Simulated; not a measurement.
# PdS4Mo2, HSE06: a self-consistent calculation at fixed positions

Program: an electronic-structure code (development build), plane waves with its own PAW datasets. The cell is a known structure type with other elements put in, at an estimated volume. It was generated, and needn't be a real material.

## Input

Lengths are in Å, energies in eV and positions fractional. Keys for the starting density, mixing and convergence are left out.

```yaml
crystal:
  lattice:
    - [0.0, 3.311139, 0.0]
    - [3.733171, -1.65557, 5.215898]
    - [2.880519, 0.0, -5.215898]
  atoms:
    - { symbol: Pd, position: [0.0, 0.0, 0.0] }
    - { symbol: S, position: [0.3622, 0.7244, 0.0228] }
    - { symbol: S, position: [0.6378, 0.2756, 0.9772] }
    - { symbol: S, position: [0.1045, 0.209, 0.4411] }
    - { symbol: S, position: [0.8955, 0.791, 0.5589] }
    - { symbol: Mo, position: [0.2569, 0.5138, 0.3095] }
    - { symbol: Mo, position: [0.7431, 0.4862, 0.6905] }
kpoints:
  mp_grid: { grid: [4, 2, 2], shift: [0, 0, 0] }
magnetization:
  spin_polarized: false
scf:
  occupations: { method: fermi_dirac }
hamiltonian:
  pseudopotentials: { kind: paw }
  xc: hse06
basis:
  ecutwfc: 420
```

## Result

The hybrid ran on the mesh above. Its free energy and density were then corrected to a 6×3×4 mesh, by adding the change that a PBE run showed between the two meshes.

- Free energy: -20505.5835 eV per cell, -2929.3691 eV per atom (its zero depends on the PAW datasets)
- Valence electrons: 70
- k-points at the start of the run: 12
- Spin: not polarised

Electrons near each atom are the smooth valence density's integral over a sphere (radii in Å: Pd 1.40, S 1.32, Mo 1.40). The spheres may overlap, only waves up to 11 Å⁻¹ are summed, and the values aren't ionic charges.

| Atom | Electrons |
|---|---|
| Pd 1 | 17.58 |
| S 2 | 5.50 |
| S 3 | 5.50 |
| S 4 | 5.60 |
| S 5 | 5.60 |
| Mo 6 | 12.77 |
| Mo 7 | 12.77 |

Long-wave Fourier components of the smooth valence density, as its integral over the cell times exp(-iG·r), in electrons:

| h k l | d, Å | Re | Im |
|---|---|---|---|
| 0 1 0 | 5.790 | -6.50 | 0.00 |
| 0 0 1 | 5.378 | 7.69 | 0.00 |
| 0 1 -1 | 5.216 | 20.0 | 0.00 |
| 0 1 1 | 3.296 | 16.3 | 0.00 |
| 0 2 -1 | 3.184 | 9.38 | 0.00 |
| 1 0 0 | 3.183 | 12.3 | 0.00 |
| 1 -1 0 | 3.183 | 12.2 | 0.00 |
| 0 1 -2 | 2.977 | 18.8 | 0.00 |
| 0 2 0 | 2.895 | 17.0 | 0.00 |
| 1 0 -1 | 2.894 | 20.1 | 0.00 |
| 1 -1 1 | 2.894 | 20.1 | 0.00 |
| 0 0 2 | 2.689 | 8.00 | 0.00 |
| 0 2 -2 | 2.608 | -7.46 | 0.00 |
| 1 0 1 | 2.608 | -8.25 | 0.00 |

This state isn't known to be the ground state.
